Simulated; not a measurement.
# AuCrS2, HSE06: a self-consistent calculation at fixed positions

Program: an electronic-structure code (development build), plane waves with its own PAW datasets. The cell is strained, with displaced atoms. It was generated, and needn't be a real material.

## Input

Lengths are in Å, energies in eV and positions fractional. Keys for the starting density, mixing and convergence are left out.

```yaml
crystal:
  lattice:
    - [1.772024, 3.085877, 0.026343]
    - [-1.724075, 3.058193, -0.011752]
    - [-1.661793, 1.027474, 7.260885]
  atoms:
    - { symbol: Au, position: [0.779748, 0.32835, 0.508432], spin: 0.0 }
    - { symbol: Cr, position: [0.313022, 0.357895, 0.958515], spin: 3.0 }
    - { symbol: S, position: [0.912752, 0.194923, 0.811071], spin: 0.0 }
    - { symbol: S, position: [0.772831, 0.444054, 0.166723], spin: 0.0 }
kpoints:
  mp_grid: { grid: [6, 6, 3], shift: [0, 0, 0] }
magnetization:
  spin_polarized: true
scf:
  occupations: { method: fermi_dirac }
hamiltonian:
  pseudopotentials: { kind: paw }
  xc: hse06
basis:
  ecutwfc: 420
```

## Result

- Free energy: -18335.9302 eV per cell, -4583.9825 eV per atom (its zero depends on the PAW datasets)
- Energy extrapolated to zero smearing: -18335.9300 eV per cell
- Valence electrons: 45
- k-points at the start of the run: 56
- Spin: collinear
- Total spin moment of the cell: about 3.0 μB

Electrons near each atom are the smooth valence density's integral over a sphere (radii in Å: Au 1.40, Cr 1.40, S 1.32). The spheres may overlap, only waves up to 11 Å⁻¹ are summed, and the values aren't ionic charges. The spin moments are the program's own, from other spheres that don't overlap.

| Atom | Electrons | Spin moment, μB |
|---|---|---|
| Au 1 | 17.86 | -0.01 |
| Cr 2 | 13.50 | 2.67 |
| S 3 | 5.78 | -0.08 |
| S 4 | 5.36 | -0.07 |

Long-wave Fourier components of the smooth valence density, as its integral over the cell times exp(-iG·r), in electrons:

| h k l | d, Å | Re | Im |
|---|---|---|---|
| 0 0 1 | 7.276 | -0.36 | 4.49 |
| 0 0 2 | 3.638 | 18.3 | 3.05 |
| 1 1 0 | 3.040 | 7.37 | -3.46 |
| 1 0 0 | 3.038 | 1.27 | 6.98 |
| 0 1 1 | 2.983 | 2.90 | 2.98 |
| 1 1 1 | 2.960 | -14.6 | 14.0 |
| 1 0 -1 | 2.929 | -7.06 | -18.5 |
| 0 1 0 | 2.921 | -12.6 | -20.4 |
| 1 0 1 | 2.692 | -2.09 | -15.9 |
| 1 1 -1 | 2.672 | -9.11 | 11.8 |
| 0 1 2 | 2.623 | -5.98 | -13.1 |
| 1 1 2 | 2.518 | -1.96 | -0.38 |
| 0 1 -1 | 2.502 | -4.17 | 1.08 |
| 1 0 -2 | 2.481 | -7.70 | 2.41 |

This state isn't known to be the ground state. A hybrid can settle in a wrong state on a partly filled d or f shell, so these values are doubtful.
